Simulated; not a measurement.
# Ho4Se8Ga4, a composed functional: a self-consistent calculation at fixed positions

Program: an electronic-structure code (development build), plane waves with its own PAW datasets. The cell is a known structure type with other elements put in, at an estimated volume. It was generated, and needn't be a real material.

## Input

Lengths are in Å, energies in eV and positions fractional. Keys for the starting density, mixing and convergence are left out.

```yaml
crystal:
  lattice:
    - [7.140609, 0.0, 0.0]
    - [0.0, 8.609074, 0.0]
    - [0.0, 0.0, 6.830193]
  atoms:
    - { symbol: Ho, position: [0.41, 0.878, 0.118] }
    - { symbol: Ho, position: [0.59, 0.122, 0.618] }
    - { symbol: Ho, position: [0.09, 0.378, 0.618] }
    - { symbol: Ho, position: [0.91, 0.622, 0.118] }
    - { symbol: Se, position: [0.9064, 0.6348, 0.5064] }
    - { symbol: Se, position: [0.0936, 0.3652, 0.0064] }
    - { symbol: Se, position: [0.5936, 0.1348, 0.0064] }
    - { symbol: Se, position: [0.4064, 0.8652, 0.5064] }
    - { symbol: Se, position: [0.0661, 0.8814, 0.9907] }
    - { symbol: Se, position: [0.9339, 0.1186, 0.4907] }
    - { symbol: Se, position: [0.4339, 0.3814, 0.4907] }
    - { symbol: Se, position: [0.5661, 0.6186, 0.9907] }
    - { symbol: Ga, position: [0.073, 0.8741, 0.6229] }
    - { symbol: Ga, position: [0.927, 0.1259, 0.1229] }
    - { symbol: Ga, position: [0.427, 0.3741, 0.1229] }
    - { symbol: Ga, position: [0.573, 0.6259, 0.6229] }
kpoints:
  mp_grid: { grid: [3, 2, 3], shift: [0.5, 0.5, 0.5] }
magnetization:
  spin_polarized: false
scf:
  occupations: { method: methfessel_paxton, width: 0.0487 }
  lower_state_search: "off"
hamiltonian:
  pseudopotentials: { kind: paw }
  xc: { exchange: slater, correlation: lda }
basis:
  ecutwfc: 420
```

## Result

- Free energy: -102296.1499 eV per cell, -6393.5094 eV per atom (its zero depends on the PAW datasets)
- Energy extrapolated to zero smearing: -102296.1371 eV per cell
- Valence electrons: 264
- k-points at the start of the run: 4
- Spin: not polarised

Electrons near each atom are the smooth valence density's integral over a sphere (radii in Å: Ho 1.40, Se 1.40, Ga 1.40). The spheres may overlap, only waves up to 11 Å⁻¹ are summed, and the values aren't ionic charges.

| Atom | Electrons |
|---|---|
| Ho 1 | 19.22 |
| Ho 2 | 19.22 |
| Ho 3 | 19.22 |
| Ho 4 | 19.22 |
| Se 5 | 15.22 |
| Se 6 | 15.22 |
| Se 7 | 15.22 |
| Se 8 | 15.22 |
| Se 9 | 15.25 |
| Se 10 | 15.25 |
| Se 11 | 15.25 |
| Se 12 | 15.25 |
| Ga 13 | 12.06 |
| Ga 14 | 12.06 |
| Ga 15 | 12.06 |
| Ga 16 | 12.06 |

Long-wave Fourier components of the smooth valence density, as its integral over the cell times exp(-iG·r), in electrons:

| h k l | d, Å | Re | Im |
|---|---|---|---|
| 1 1 0 | 5.496 | -8.14 | 0.00 |
| 1 -1 0 | 5.496 | -8.14 | 0.00 |
| 0 1 1 | 5.351 | 7.09 | 9.45 |
| 0 1 -1 | 5.351 | -7.09 | 9.45 |
| 0 2 0 | 4.304 | -0.26 | 0.00 |
| 1 1 1 | 4.282 | -6.33 | -5.63 |
| 1 1 -1 | 4.282 | 6.33 | -5.63 |
| 1 -1 1 | 4.282 | -6.33 | -5.63 |
| 1 -1 -1 | 4.282 | 6.33 | -5.63 |
| 1 2 0 | 3.687 | 97.6 | 0.00 |
| 1 -2 0 | 3.687 | -97.6 | 0.00 |
| 2 0 0 | 3.570 | 101 | 0.00 |
| 0 0 2 | 3.415 | 100 | -95.7 |
| 2 1 0 | 3.298 | -23.8 | 0.00 |

This state isn't known to be the ground state.
